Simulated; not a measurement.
# La2Ni2O6, HSE06: a self-consistent calculation at fixed positions

Program: an electronic-structure code (development build), plane waves with its own PAW datasets. The cell matches entry 1000310 of the Crystallography Open Database, at 0.982 times its volume per atom.

## Input

Lengths are in Å, energies in eV and positions fractional. Keys for the starting density, mixing and convergence are left out.

```yaml
crystal:
  lattice:
    - [2.711917, 1.565729, 4.355198]
    - [-2.711917, 1.565729, 4.355198]
    - [0.0, -3.131449, 4.355198]
  atoms:
    - { symbol: La, position: [0.25, 0.25, 0.25] }
    - { symbol: La, position: [0.75, 0.75, 0.75] }
    - { symbol: Ni, position: [0.0, 0.0, 0.0] }
    - { symbol: Ni, position: [0.5, 0.5, 0.5] }
    - { symbol: O, position: [0.7956, 0.7044, 0.25] }
    - { symbol: O, position: [0.25, 0.7956, 0.7044] }
    - { symbol: O, position: [0.7044, 0.25, 0.7956] }
    - { symbol: O, position: [0.2044, 0.2956, 0.75] }
    - { symbol: O, position: [0.75, 0.2044, 0.2956] }
    - { symbol: O, position: [0.2956, 0.75, 0.2044] }
kpoints:
  mp_grid: { grid: [2, 2, 2], shift: [0, 0, 0] }
magnetization:
  spin_polarized: false
scf:
  occupations: { method: methfessel_paxton, width: 0.0592 }
hamiltonian:
  pseudopotentials: { kind: paw }
  xc: hse06
basis:
  ecutwfc: 420
```

## Result

The hybrid ran on the mesh above. Its free energy and density were then corrected to a 4×4×4 mesh, by adding the change that a PBE run showed between the two meshes.

- Free energy: -27594.7407 eV per cell, -2759.4741 eV per atom (its zero depends on the PAW datasets)
- Valence electrons: 94
- k-points at the start of the run: 4
- Spin: not polarised

Electrons near each atom are the smooth valence density's integral over a sphere (radii in Å: La 1.40, Ni 1.38, O 0.95). The spheres may overlap, only waves up to 11 Å⁻¹ are summed, and the values aren't ionic charges.

| Atom | Electrons |
|---|---|
| La 1 | 8.13 |
| La 2 | 8.13 |
| Ni 3 | 18.67 |
| Ni 4 | 18.67 |
| O 5 | 5.72 |
| O 6 | 5.72 |
| O 7 | 5.72 |
| O 8 | 5.72 |
| O 9 | 5.72 |
| O 10 | 5.72 |

Long-wave Fourier components of the smooth valence density, as its integral over the cell times exp(-iG·r), in electrons:

| h k l | d, Å | Re | Im |
|---|---|---|---|
| 0 1 1 | 3.814 | 27.6 | 0.00 |
| 1 0 1 | 3.814 | 27.6 | 0.00 |
| 1 1 0 | 3.814 | 27.6 | 0.00 |
| 1 -1 0 | 2.712 | 23.1 | 0.00 |
| 0 1 -1 | 2.712 | 23.1 | 0.00 |
| 1 0 -1 | 2.712 | 23.1 | 0.00 |
| 1 1 2 | 2.682 | 24.2 | 0.00 |
| 1 2 1 | 2.682 | 24.2 | 0.00 |
| 2 1 1 | 2.682 | 24.2 | 0.00 |
| 0 1 2 | 2.302 | 8.05 | 0.00 |
| 0 2 1 | 2.302 | -8.05 | 0.00 |
| 1 0 2 | 2.302 | -8.05 | 0.00 |
| 2 0 1 | 2.302 | 8.05 | 0.00 |
| 1 2 0 | 2.302 | 8.05 | 0.00 |

This state isn't known to be the ground state.
